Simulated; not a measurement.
# Pd3V, r2SCAN: a self-consistent calculation at fixed positions

Program: an electronic-structure code (development build), plane waves with its own PAW datasets. The cell is a known structure type with other elements put in, at an estimated volume. It was generated, and needn't be a real material.

## Input

Lengths are in Å, energies in eV and positions fractional. Keys for the starting density, mixing and convergence are left out.

```yaml
crystal:
  lattice:
    - [0.0, 3.746836, 0.0]
    - [3.746836, 0.0, 0.0]
    - [1.873418, 1.873418, -3.80442]
  atoms:
    - { symbol: Pd, position: [0.75, 0.25, 0.5] }
    - { symbol: Pd, position: [0.25, 0.75, 0.5] }
    - { symbol: Pd, position: [0.5, 0.5, 0.0] }
    - { symbol: V, position: [0.0, 0.0, 0.0] }
kpoints:
  mp_grid: { grid: [5, 5, 5], shift: [0.0, 0.0, 0.0] }
magnetization:
  spin_polarized: false
scf:
  occupations: { method: fermi_dirac }
  lower_state_search: "off"
hamiltonian:
  pseudopotentials: { kind: paw }
  xc: r2scan
basis:
  ecutwfc: 500
```

## Result

- Free energy: -23875.1448 eV per cell, -5968.7862 eV per atom (its zero depends on the PAW datasets)
- Energy extrapolated to zero smearing: -23875.0941 eV per cell
- Valence electrons: 67
- k-points at the start of the run: 18
- Spin: not polarised

Electrons near each atom are the smooth valence density's integral over a sphere (radii in Å: Pd 1.40, V 1.40). The spheres may overlap, only waves up to 11 Å⁻¹ are summed, and the values aren't ionic charges.

| Atom | Electrons |
|---|---|
| Pd 1 | 17.68 |
| Pd 2 | 17.68 |
| Pd 3 | 17.69 |
| V 4 | 12.27 |

Long-wave Fourier components of the smooth valence density, as the integral over the cell of the density times exp(-iG·r), in electrons:

| h k l | d, Å | Re | Im |
|---|---|---|---|
| 0 0 1 | 3.804 | -4.01 | 0.00 |
| 0 1 0 | 3.361 | -3.72 | 0.00 |
| 0 1 1 | 3.361 | -3.72 | 0.00 |
| 1 0 0 | 3.361 | -3.72 | 0.00 |
| 1 0 1 | 3.361 | -3.72 | 0.00 |
| 1 1 1 | 2.649 | -2.94 | 0.00 |
| 1 -1 0 | 2.649 | -2.94 | 0.00 |
| 1 1 0 | 2.174 | 31.1 | 0.00 |
| 1 1 2 | 2.174 | 31.1 | 0.00 |
| 1 -1 1 | 2.174 | 31.1 | 0.00 |
| 1 -1 -1 | 2.174 | 31.1 | 0.00 |
| 0 1 2 | 2.100 | -2.00 | 0.00 |
| 0 1 -1 | 2.100 | -2.00 | 0.00 |
| 1 0 2 | 2.100 | -2.00 | 0.00 |

This state isn't known to be the ground state.
